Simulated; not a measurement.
# CuCrS2, a composed functional: a self-consistent calculation at fixed positions

Program: an electronic-structure code (development build), plane waves with its own PAW datasets. The cell is strained, with displaced atoms. It was generated, and needn't be a real material.

## Input

Lengths are in Å, energies in eV and positions fractional. Keys for the starting density, mixing and convergence are left out.

```yaml
crystal:
  lattice:
    - [3.377018, 0.003232, -0.003898]
    - [-1.685711, 2.906462, -0.00309]
    - [-0.008845, -1.949133, 6.004153]
  atoms:
    - { symbol: Cu, position: [0.144331, 0.360033, 0.45594] }
    - { symbol: Cr, position: [0.002047, 0.975317, 0.041422] }
    - { symbol: S, position: [0.26392, 0.535538, 0.775917] }
    - { symbol: S, position: [0.731481, 0.504615, 0.259761] }
kpoints:
  mp_grid: { grid: [4, 5, 2], shift: [0, 0, 0] }
magnetization:
  spin_polarized: false
scf:
  occupations: { method: gaussian, width: 0.0188 }
hamiltonian:
  pseudopotentials: { kind: paw }
  xc:
    exchange: hjs_pbesol
    correlation: pbesol
    exx: { coeff: 0.228, omega: 0.291 }
basis:
  ecutwfc: 420
```

## Result

The hybrid ran on the mesh above. Its free energy and density were then corrected to a 6×6×3 mesh, by adding the change that a PBEsol run showed between the two meshes.

- Free energy: -11732.6027 eV per cell, -2933.1507 eV per atom (its zero depends on the PAW datasets)
- Valence electrons: 45
- k-points at the start of the run: 22
- Spin: not polarised

Electrons near each atom are the smooth valence density's integral over a sphere (radii in Å: Cu 1.40, Cr 1.40, S 1.32). The spheres may overlap, only waves up to 11 Å⁻¹ are summed, and the values aren't ionic charges.

| Atom | Electrons |
|---|---|
| Cu 1 | 19.43 |
| Cr 2 | 13.59 |
| S 3 | 5.67 |
| S 4 | 5.76 |

Long-wave Fourier components of the smooth valence density, as the integral over the cell of the density times exp(-iG·r), in electrons:

| h k l | d, Å | Re | Im |
|---|---|---|---|
| 0 0 1 | 6.001 | -4.42 | -7.99 |
| 0 0 2 | 3.000 | 15.4 | 4.11 |
| 1 0 0 | 2.883 | 17.4 | -11.4 |
| 1 -1 0 | 2.881 | 12.1 | 12.4 |
| 0 1 -1 | 2.872 | 20.3 | 11.8 |
| 1 0 -1 | 2.783 | -1.21 | 14.6 |
| 1 -1 1 | 2.776 | 4.40 | -17.9 |
| 0 1 0 | 2.764 | -4.66 | -8.86 |
| 1 -1 -1 | 2.449 | 5.11 | -10.0 |
| 1 0 1 | 2.447 | 0.26 | 5.24 |
| 0 1 -2 | 2.446 | -3.00 | 1.14 |
| 1 0 -2 | 2.273 | 7.93 | -8.78 |
| 1 -1 2 | 2.267 | 1.24 | 7.04 |
| 0 1 1 | 2.259 | 12.1 | 10.8 |

This state isn't known to be the ground state. Spin polarisation was switched off, and a magnetic state may lie much lower.
